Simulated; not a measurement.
# ClBi2O4NdKF3Co, r2SCAN: a self-consistent calculation at fixed positions

Program: an electronic-structure code (development build), plane waves with its own PAW datasets. The cell is a stack of two films. It was generated, and needn't be a real material.

## Input

Lengths are in Å, energies in eV and positions fractional. Keys for the starting density, mixing and convergence are left out.

```yaml
crystal:
  lattice:
    - [3.952261, -0.168782, -0.026581]
    - [0.168782, -3.92557, 0.003999]
    - [-0.089498, -0.013466, 13.45722]
  atoms:
    - { symbol: Cl, position: [0.686626, 0.189876, 0.068625] }
    - { symbol: Bi, position: [0.160278, 0.693114, 0.209748] }
    - { symbol: Bi, position: [0.18616, 0.709355, 0.564265] }
    - { symbol: O, position: [0.697765, 0.712995, 0.293464] }
    - { symbol: O, position: [0.191957, 0.2116, 0.298929] }
    - { symbol: O, position: [0.646721, 0.708798, 0.489982] }
    - { symbol: O, position: [0.154674, 0.199656, 0.485] }
    - { symbol: Nd, position: [0.69039, 0.226252, 0.388381] }
    - { symbol: K, position: [0.570957, 0.115878, 0.725999] }
    - { symbol: F, position: [0.05874, 0.634074, 0.722029] }
    - { symbol: F, position: [0.092389, 0.13365, 0.886683] }
    - { symbol: F, position: [0.558238, 0.612184, 0.887745] }
    - { symbol: Co, position: [0.054115, 0.620041, 0.888916] }
kpoints:
  mp_grid: { grid: [5, 5, 2], shift: [0.5, 0.0, 0.5] }
magnetization:
  spin_polarized: false
scf:
  occupations: { method: fermi_dirac, width: 0.096 }
  lower_state_search: standard
hamiltonian:
  pseudopotentials: { kind: paw }
  xc: r2scan
basis:
  ecutwfc: 500
```

## Result

- Free energy: -44631.0583 eV per cell, -3433.1583 eV per atom (its zero depends on the PAW datasets)
- Energy extrapolated to zero smearing: -44630.8021 eV per cell
- Valence electrons: 122
- k-points at the start of the run: 25
- Spin: not polarised

Electrons near each atom are the smooth valence density's integral over a sphere (radii in Å: Cl 1.28, Bi 1.40, O 0.95, Nd 1.40, K 1.40, F 0.96, Co 1.39). The spheres may overlap, only waves up to 11 Å⁻¹ are summed, and the values aren't ionic charges.

| Atom | Electrons |
|---|---|
| Cl 1 | 6.15 |
| Bi 2 | 12.60 |
| Bi 3 | 12.91 |
| O 4 | 5.75 |
| O 5 | 5.74 |
| O 6 | 5.76 |
| O 7 | 5.75 |
| Nd 8 | 11.69 |
| K 9 | 7.86 |
| F 10 | 6.75 |
| F 11 | 6.74 |
| F 12 | 6.73 |
| Co 13 | 16.50 |

Long-wave Fourier components of the smooth valence density, as its integral over the cell times exp(-iG·r), in electrons:

| h k l | d, Å | Re | Im |
|---|---|---|---|
| 0 0 1 | 13.456 | -7.95 | 3.01 |
| 0 0 2 | 6.728 | -3.40 | 23.7 |
| 0 0 3 | 4.485 | -15.0 | 20.8 |
| 1 0 0 | 3.941 | 16.7 | -10.4 |
| 0 1 0 | 3.915 | -12.7 | 15.2 |
| 1 0 -1 | 3.796 | 2.03 | -7.32 |
| 1 0 1 | 3.768 | 13.6 | 7.16 |
| 0 1 1 | 3.762 | -14.8 | -2.96 |
| 0 1 -1 | 3.756 | 2.06 | 8.40 |
| 1 0 -2 | 3.421 | 5.86 | -2.22 |
| 0 1 2 | 3.388 | 7.84 | -10.8 |
| 1 0 2 | 3.381 | -9.54 | 8.33 |
| 0 1 -2 | 3.380 | -6.81 | 2.42 |
| 0 0 4 | 3.364 | -4.86 | 5.94 |

This state isn't known to be the ground state.
